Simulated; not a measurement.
# Co2Ba2, a composed functional: a self-consistent calculation at fixed positions

Program: an electronic-structure code (development build), plane waves with its own PAW datasets. The cell is a known structure type with other elements put in, then strained and with its atoms displaced. It was generated, and needn't be a real material.

## Input

Lengths are in Å, energies in eV and positions fractional. Keys for the starting density, mixing and convergence are left out.

```yaml
crystal:
  lattice:
    - [2.758369, 4.348541, -0.004369]
    - [-2.364102, 4.120911, -0.028558]
    - [0.025925, -0.020375, 5.324868]
  atoms:
    - { symbol: Co, position: [0.000897, 0.996052, 0.996467] }
    - { symbol: Co, position: [0.01271, 0.995055, 0.499017] }
    - { symbol: Ba, position: [0.332551, 0.331846, 0.245784] }
    - { symbol: Ba, position: [0.660564, 0.679299, 0.748155] }
kpoints:
  mp_grid: { grid: [4, 4, 4], shift: [0.0, 0.5, 0.0] }
magnetization:
  spin_polarized: false
scf:
  occupations: { method: fermi_dirac }
  lower_state_search: "off"
hamiltonian:
  pseudopotentials: { kind: paw }
  xc: { exchange: rpw86, correlation: lyp }
basis:
  ecutwfc: 420
```

## Result

- Free energy: -22305.4662 eV per cell, -5576.3666 eV per atom (its zero depends on the PAW datasets)
- Energy extrapolated to zero smearing: -22305.3436 eV per cell
- Valence electrons: 54
- k-points at the start of the run: 32
- Spin: not polarised

Electrons near each atom are the smooth valence density's integral over a sphere (radii in Å: Co 1.39, Ba 1.40). The spheres may overlap, only waves up to 11 Å⁻¹ are summed, and the values aren't ionic charges.

| Atom | Electrons |
|---|---|
| Co 1 | 16.42 |
| Co 2 | 16.41 |
| Ba 3 | 7.46 |
| Ba 4 | 7.46 |

Long-wave Fourier components of the smooth valence density, as its integral over the cell times exp(-iG·r), in electrons:

| h k l | d, Å | Re | Im |
|---|---|---|---|
| 0 0 1 | 5.324 | 0.10 | 0.25 |
| 1 0 0 | 4.556 | 23.6 | -1.41 |
| 1 1 0 | 4.222 | 23.3 | -0.35 |
| 0 1 0 | 4.204 | 24.0 | 0.99 |
| 1 0 1 | 3.470 | -7.47 | 0.93 |
| 1 0 -1 | 3.454 | 7.44 | 0.80 |
| 1 1 -1 | 3.322 | -6.99 | 0.92 |
| 0 1 -1 | 3.320 | 7.22 | -0.68 |
| 1 1 1 | 3.295 | 6.86 | 1.16 |
| 0 1 1 | 3.279 | -7.15 | 0.23 |
| 0 0 2 | 2.662 | 18.3 | 0.47 |
| 2 1 0 | 2.565 | 27.7 | -1.28 |
| 1 -1 0 | 2.553 | 27.6 | -1.35 |
| 1 2 0 | 2.375 | 25.6 | 0.10 |

This state isn't known to be the ground state.
